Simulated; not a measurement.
# Ru4As8, PBE: a self-consistent calculation at fixed positions

Program: an electronic-structure code (development build), plane waves with its own PAW datasets. The cell is a slab in vacuum. It was generated, and needn't be a real material.

## Input

Lengths are in Å, energies in eV and positions fractional. Keys for the starting density, mixing and convergence are left out.

```yaml
crystal:
  lattice:
    - [4.982842, 0.0, 0.0]
    - [0.167408, 5.84215, 0.0]
    - [0.0, 0.0, 19.709823]
  atoms:
    - { symbol: Ru, position: [0.967464, 0.985544, 0.148335] }
    - { symbol: Ru, position: [0.97745, 0.976373, 0.325609] }
    - { symbol: Ru, position: [0.522635, 0.520318, 0.046389] }
    - { symbol: Ru, position: [0.46403, 0.466889, 0.233808] }
    - { symbol: As, position: [0.194633, 0.366357, 0.141743] }
    - { symbol: As, position: [0.167728, 0.295646, 0.31453] }
    - { symbol: As, position: [0.768765, 0.624098, 0.144491] }
    - { symbol: As, position: [0.717917, 0.612809, 0.340823] }
    - { symbol: As, position: [0.710787, 0.134767, 0.055506] }
    - { symbol: As, position: [0.687732, 0.108983, 0.230897] }
    - { symbol: As, position: [0.262707, 0.856617, 0.055615] }
    - { symbol: As, position: [0.224684, 0.848381, 0.234789] }
kpoints:
  mp_grid: { grid: [4, 3, 1], shift: [0.5, 0.0, 0.0] }
magnetization:
  spin_polarized: false
scf:
  occupations: { method: gaussian, width: 0.0315 }
  lower_state_search: "off"
hamiltonian:
  pseudopotentials: { kind: paw }
  xc: pbe
basis:
  ecutwfc: 420
```

## Result

- Free energy: -62358.7478 eV per cell, -5196.5623 eV per atom (its zero depends on the PAW datasets)
- Energy extrapolated to zero smearing: -62358.7435 eV per cell
- Valence electrons: 184
- k-points at the start of the run: 6
- Spin: not polarised

Electrons near each atom are the smooth valence density's integral over a sphere (radii in Å: Ru 1.40, As 1.40). The spheres may overlap, only waves up to 11 Å⁻¹ are summed, and the values aren't ionic charges.

| Atom | Electrons |
|---|---|
| Ru 1 | 15.83 |
| Ru 2 | 15.50 |
| Ru 3 | 15.20 |
| Ru 4 | 15.52 |
| As 5 | 14.17 |
| As 6 | 14.34 |
| As 7 | 14.32 |
| As 8 | 13.82 |
| As 9 | 14.02 |
| As 10 | 14.43 |
| As 11 | 14.06 |
| As 12 | 14.45 |

Long-wave Fourier components of the smooth valence density, as its integral over the cell times exp(-iG·r), in electrons:

| h k l | d, Å | Re | Im |
|---|---|---|---|
| 0 0 1 | 19.710 | 54.6 | -136 |
| 0 0 2 | 9.855 | -43.8 | -42.7 |
| 0 0 3 | 6.570 | 12.0 | -6.68 |
| 0 1 0 | 5.842 | 3.06 | 0.46 |
| 0 1 1 | 5.601 | -0.66 | -1.68 |
| 0 1 -1 | 5.601 | 2.59 | 4.68 |
| 0 1 2 | 5.026 | -2.49 | 4.63 |
| 0 1 -2 | 5.026 | -4.52 | 5.96 |
| 1 0 0 | 4.981 | 2.67 | 4.40 |
| 0 0 4 | 4.928 | -2.24 | -37.4 |
| 1 0 1 | 4.829 | -12.1 | -9.28 |
| 1 0 -1 | 4.829 | -15.0 | 9.22 |
| 1 0 2 | 4.445 | -15.0 | 12.5 |
| 1 0 -2 | 4.445 | -12.8 | -2.77 |

This state isn't known to be the ground state.
